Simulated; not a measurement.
# KRh2P2, PBE: a self-consistent calculation at fixed positions

Program: an electronic-structure code (development build), plane waves with its own PAW datasets. The cell is strained, with displaced atoms. It was generated, and needn't be a real material.

## Input

Lengths are in Å, energies in eV and positions fractional. Keys for the starting density, mixing and convergence are left out.

```yaml
crystal:
  lattice:
    - [0.000604, 3.791144, 0.001186]
    - [4.06837, 0.000604, 0.08537]
    - [1.891771, 1.893892, -6.553159]
  atoms:
    - { symbol: K, position: [0.008861, 0.00506, 0.011128] }
    - { symbol: Rh, position: [0.767124, 0.244574, 0.508034] }
    - { symbol: Rh, position: [0.243799, 0.742808, 0.498734] }
    - { symbol: P, position: [0.35832, 0.370408, 0.28489] }
    - { symbol: P, position: [0.659161, 0.641509, 0.716927] }
kpoints:
  mp_grid: { grid: [5, 5, 3], shift: [0.0, 0.5, 0.0] }
magnetization:
  spin_polarized: false
scf:
  occupations: { method: fermi_dirac }
  lower_state_search: "off"
hamiltonian:
  pseudopotentials: { kind: paw }
  xc: pbe
basis:
  ecutwfc: 420
```

## Result

- Free energy: -15858.2239 eV per cell, -3171.6448 eV per atom (its zero depends on the PAW datasets)
- Energy extrapolated to zero smearing: -15858.1974 eV per cell
- Valence electrons: 53
- k-points at the start of the run: 38
- Spin: not polarised

Electrons near each atom are the smooth valence density's integral over a sphere (radii in Å: K 1.40, Rh 1.40, P 1.39). The spheres may overlap, only waves up to 11 Å⁻¹ are summed, and the values aren't ionic charges.

| Atom | Electrons |
|---|---|
| K 1 | 7.86 |
| Rh 2 | 16.42 |
| Rh 3 | 16.44 |
| P 4 | 4.69 |
| P 5 | 4.71 |

Long-wave Fourier components of the smooth valence density, as its integral over the cell times exp(-iG·r), in electrons:

| h k l | d, Å | Re | Im |
|---|---|---|---|
| 0 0 1 | 6.592 | -24.7 | 0.12 |
| 0 1 0 | 3.933 | 2.37 | -0.07 |
| 0 1 1 | 3.839 | 3.73 | -0.47 |
| 1 0 0 | 3.644 | 4.76 | -0.23 |
| 1 0 1 | 3.643 | -0.03 | -0.39 |
| 0 0 2 | 3.296 | 24.3 | -1.69 |
| 0 1 -1 | 3.050 | 7.74 | 0.07 |
| 0 1 2 | 2.923 | 6.42 | -0.97 |
| 1 0 -1 | 2.872 | 6.70 | -0.06 |
| 1 0 2 | 2.870 | 10.1 | -1.32 |
| 1 1 1 | 2.773 | -12.3 | -0.72 |
| 1 -1 0 | 2.772 | -12.2 | 1.31 |
| 1 1 0 | 2.583 | 22.3 | -0.23 |
| 1 -1 1 | 2.582 | 22.4 | -2.16 |

This state isn't known to be the ground state.
